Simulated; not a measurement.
# Sc2Cl6I, PBEsol +U: a self-consistent calculation at fixed positions

Program: an electronic-structure code (development build), plane waves with its own PAW datasets. The cell is a crystal's, with a point defect. It was generated, and needn't be a real material.

## Input

Lengths are in Å, energies in eV and positions fractional. Keys for the starting density, mixing and convergence are left out.

```yaml
crystal:
  lattice:
    - [6.836388, 0.001836, -0.001355]
    - [-3.416604, 5.9101, 0.003578]
    - [-0.00232, -3.937561, 6.353699]
  atoms:
    - { symbol: Sc, position: [0.331793, 0.658235, 0.013832] }
    - { symbol: Sc, position: [0.658639, 0.326795, 0.987524] }
    - { symbol: Cl, position: [0.761791, 0.189596, 0.252836] }
    - { symbol: Cl, position: [0.06475, 0.802377, 0.252309] }
    - { symbol: Cl, position: [0.419103, 0.492448, 0.229187] }
    - { symbol: Cl, position: [0.272284, 0.845704, 0.773596] }
    - { symbol: Cl, position: [0.886008, 0.15477, 0.754608] }
    - { symbol: Cl, position: [0.570087, 0.500153, 0.766861] }
    - { symbol: I, position: [0.182424, 0.062168, 0.623853] }
kpoints:
  mp_grid: { grid: [3, 4, 3], shift: [0.0, 0.5, 0.0] }
magnetization:
  spin_polarized: false
scf:
  occupations: { method: fermi_dirac }
  lower_state_search: "off"
hamiltonian:
  pseudopotentials: { kind: paw }
  xc: pbesol
  hubbard:
    projectors: all-electron-ortho-atomic
    sites: [{ species: Sc, l: d, u_eff: 1.39 }]
total_charge: 2
basis:
  ecutwfc: 420
```

## Result

- Free energy: -18035.2730 eV per cell, -2003.9192 eV per atom (its zero depends on the PAW datasets)
- Energy extrapolated to zero smearing: -18035.1112 eV per cell
- Valence electrons: 79
- k-points at the start of the run: 18
- Spin: not polarised

Electrons near each atom are the smooth valence density's integral over a sphere (radii in Å: Sc 1.40, Cl 1.28, I 1.40). The spheres may overlap, only waves up to 11 Å⁻¹ are summed, and the values aren't ionic charges.

| Atom | Electrons |
|---|---|
| Sc 1 | 9.06 |
| Sc 2 | 9.16 |
| Cl 3 | 6.04 |
| Cl 4 | 6.19 |
| Cl 5 | 6.09 |
| Cl 6 | 6.17 |
| Cl 7 | 6.15 |
| Cl 8 | 6.13 |
| I 9 | 15.02 |

Eigenvalues of the Hubbard occupation matrices (for one spin):

- Sc 1 3d: 0.07 0.07 0.10 0.17 0.22
- Sc 2 3d: 0.07 0.08 0.09 0.19 0.22

Long-wave Fourier components of the smooth valence density, as its integral over the cell times exp(-iG·r), in electrons:

| h k l | d, Å | Re | Im |
|---|---|---|---|
| 0 0 1 | 6.356 | 10.1 | 9.90 |
| 1 0 0 | 5.654 | -4.31 | -11.8 |
| 1 -1 0 | 5.652 | 0.82 | -9.29 |
| 0 1 -1 | 5.644 | -23.6 | -7.84 |
| 1 0 -1 | 5.029 | -21.5 | 5.88 |
| 0 1 0 | 5.026 | 3.15 | -6.00 |
| 1 -1 1 | 5.025 | -7.83 | 13.4 |
| 1 -1 -1 | 3.713 | -17.9 | -0.14 |
| 1 0 1 | 3.713 | -5.12 | 8.22 |
| 0 1 -2 | 3.709 | -3.02 | 9.25 |
| 2 -1 0 | 3.418 | -3.22 | -11.0 |
| 1 1 -1 | 3.415 | -5.01 | 7.87 |
| 1 -2 1 | 3.413 | -3.55 | 9.28 |
| 0 1 1 | 3.206 | -10.3 | 11.4 |

This state isn't known to be the ground state.
